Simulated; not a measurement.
# Ge4Fe4, PBE: a self-consistent calculation at fixed positions

Program: an electronic-structure code (development build), plane waves with its own PAW datasets. The cell is strained, with displaced atoms. It was generated, and needn't be a real material.

## Input

Lengths are in Å, energies in eV and positions fractional. Keys for the starting density, mixing and convergence are left out.

```yaml
crystal:
  lattice:
    - [4.543916, 0.055305, -0.03956]
    - [0.055305, 4.847208, -0.135353]
    - [-0.03956, -0.135353, 4.772932]
  atoms:
    - { symbol: Ge, position: [0.864719, 0.857251, 0.821064] }
    - { symbol: Ge, position: [0.672401, 0.144334, 0.343998] }
    - { symbol: Ge, position: [0.312229, 0.666486, 0.168037] }
    - { symbol: Ge, position: [0.161025, 0.312273, 0.67636] }
    - { symbol: Fe, position: [0.155884, 0.093215, 0.151599] }
    - { symbol: Fe, position: [0.337329, 0.845036, 0.670272] }
    - { symbol: Fe, position: [0.620396, 0.347071, 0.899679] }
    - { symbol: Fe, position: [0.862708, 0.676829, 0.351154] }
kpoints:
  mp_grid: { grid: [4, 4, 4], shift: [0.5, 0.5, 0.5] }
magnetization:
  spin_polarized: false
scf:
  occupations: { method: fermi_dirac }
  lower_state_search: "off"
hamiltonian:
  pseudopotentials: { kind: paw }
  xc: pbe
basis:
  ecutwfc: 420
```

## Result

- Free energy: -35100.8205 eV per cell, -4387.6026 eV per atom (its zero depends on the PAW datasets)
- Energy extrapolated to zero smearing: -35100.6514 eV per cell
- Valence electrons: 120
- k-points at the start of the run: 32
- Spin: not polarised

Electrons near each atom are the smooth valence density's integral over a sphere (radii in Å: Ge 1.40, Fe 1.40). The spheres may overlap, only waves up to 11 Å⁻¹ are summed, and the values aren't ionic charges.

| Atom | Electrons |
|---|---|
| Ge 1 | 13.41 |
| Ge 2 | 13.22 |
| Ge 3 | 13.54 |
| Ge 4 | 13.21 |
| Fe 5 | 16.23 |
| Fe 6 | 16.07 |
| Fe 7 | 15.89 |
| Fe 8 | 16.02 |

Long-wave Fourier components of the smooth valence density, as its integral over the cell times exp(-iG·r), in electrons:

| h k l | d, Å | Re | Im |
|---|---|---|---|
| 0 1 0 | 4.840 | 9.55 | 4.16 |
| 0 0 1 | 4.767 | 3.46 | -1.02 |
| 1 0 0 | 4.543 | 3.40 | -4.89 |
| 0 1 -1 | 3.495 | -4.08 | -6.36 |
| 1 1 0 | 3.351 | 7.71 | 1.33 |
| 1 0 -1 | 3.315 | -7.15 | 2.26 |
| 0 1 1 | 3.305 | 1.27 | -7.28 |
| 1 -1 0 | 3.275 | 1.96 | -10.7 |
| 1 0 1 | 3.263 | -0.15 | -6.44 |
| 1 1 -1 | 2.809 | 16.8 | 1.06 |
| 1 -1 1 | 2.733 | 7.73 | -2.39 |
| 1 1 1 | 2.678 | 20.1 | -2.79 |
| 1 -1 -1 | 2.667 | 14.0 | -8.98 |
| 0 2 0 | 2.420 | -23.2 | 0.26 |

This state isn't known to be the ground state.
